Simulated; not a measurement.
# TiS2Li, HSE06: a self-consistent calculation at fixed positions

Program: an electronic-structure code (development build), plane waves with its own PAW datasets. The cell is strained, with displaced atoms. It was generated, and needn't be a real material.

## Input

Lengths are in Å, energies in eV and positions fractional. Keys for the starting density, mixing and convergence are left out.

```yaml
crystal:
  lattice:
    - [3.42334, 0.015149, -0.010057]
    - [-1.69855, 3.013889, 0.030351]
    - [-0.016818, 0.048896, 5.73403]
  atoms:
    - { symbol: Ti, position: [0.932431, 0.969419, 0.979503], spin: 1.0 }
    - { symbol: S, position: [0.362168, 0.693462, 0.302554] }
    - { symbol: S, position: [0.698381, 0.338635, 0.73044] }
    - { symbol: Li, position: [0.00272, 0.988693, 0.490161] }
kpoints:
  mp_grid: { grid: [6, 6, 3], shift: [0, 0, 0] }
magnetization:
  spin_polarized: true
scf:
  occupations: { method: fermi_dirac }
hamiltonian:
  pseudopotentials: { kind: paw }
  xc: hse06
basis:
  ecutwfc: 420
```

## Result

- Free energy: -4513.8372 eV per cell, -1128.4593 eV per atom (its zero depends on the PAW datasets)
- Energy extrapolated to zero smearing: -4513.8365 eV per cell
- Valence electrons: 27
- k-points at the start of the run: 56
- Spin: collinear
- Total spin moment of the cell: about 1.0 μB

Electrons near each atom are the smooth valence density's integral over a sphere (radii in Å: Ti 1.40, S 1.32, Li 1.40). The spheres may overlap, only waves up to 11 Å⁻¹ are summed, and the values aren't ionic charges. The spin moments are the program's own, from other spheres that don't overlap.

| Atom | Electrons | Spin moment, μB |
|---|---|---|
| Ti 1 | 10.84 | 0.73 |
| S 2 | 5.44 | -0.01 |
| S 3 | 5.56 | 0.00 |
| Li 4 | 3.59 | 0.00 |

Long-wave Fourier components of the smooth valence density, as its integral over the cell times exp(-iG·r), in electrons:

| h k l | d, Å | Re | Im |
|---|---|---|---|
| 0 0 1 | 5.733 | 5.32 | 1.30 |
| 0 1 0 | 3.021 | 6.68 | 1.77 |
| 1 0 0 | 2.990 | 5.91 | 3.50 |
| 1 -1 0 | 2.967 | 5.91 | 1.78 |
| 0 0 2 | 2.867 | 4.05 | 3.00 |
| 0 1 1 | 2.692 | 8.59 | 0.98 |
| 1 0 1 | 2.654 | 0.79 | 4.32 |
| 0 1 -1 | 2.654 | 1.44 | 0.38 |
| 1 -1 -1 | 2.650 | 1.90 | 0.91 |
| 1 0 -1 | 2.647 | 8.44 | 1.69 |
| 1 -1 1 | 2.621 | 7.96 | 1.59 |
| 0 1 2 | 2.097 | 6.11 | 2.52 |
| 1 -1 -2 | 2.076 | 8.07 | -0.22 |
| 1 0 2 | 2.072 | 6.70 | 2.72 |

A later search on this cell and these settings reached a state 14 meV per atom lower, so the state above isn't the ground state. A hybrid can settle in a wrong state on a partly filled d or f shell, so these values are doubtful.
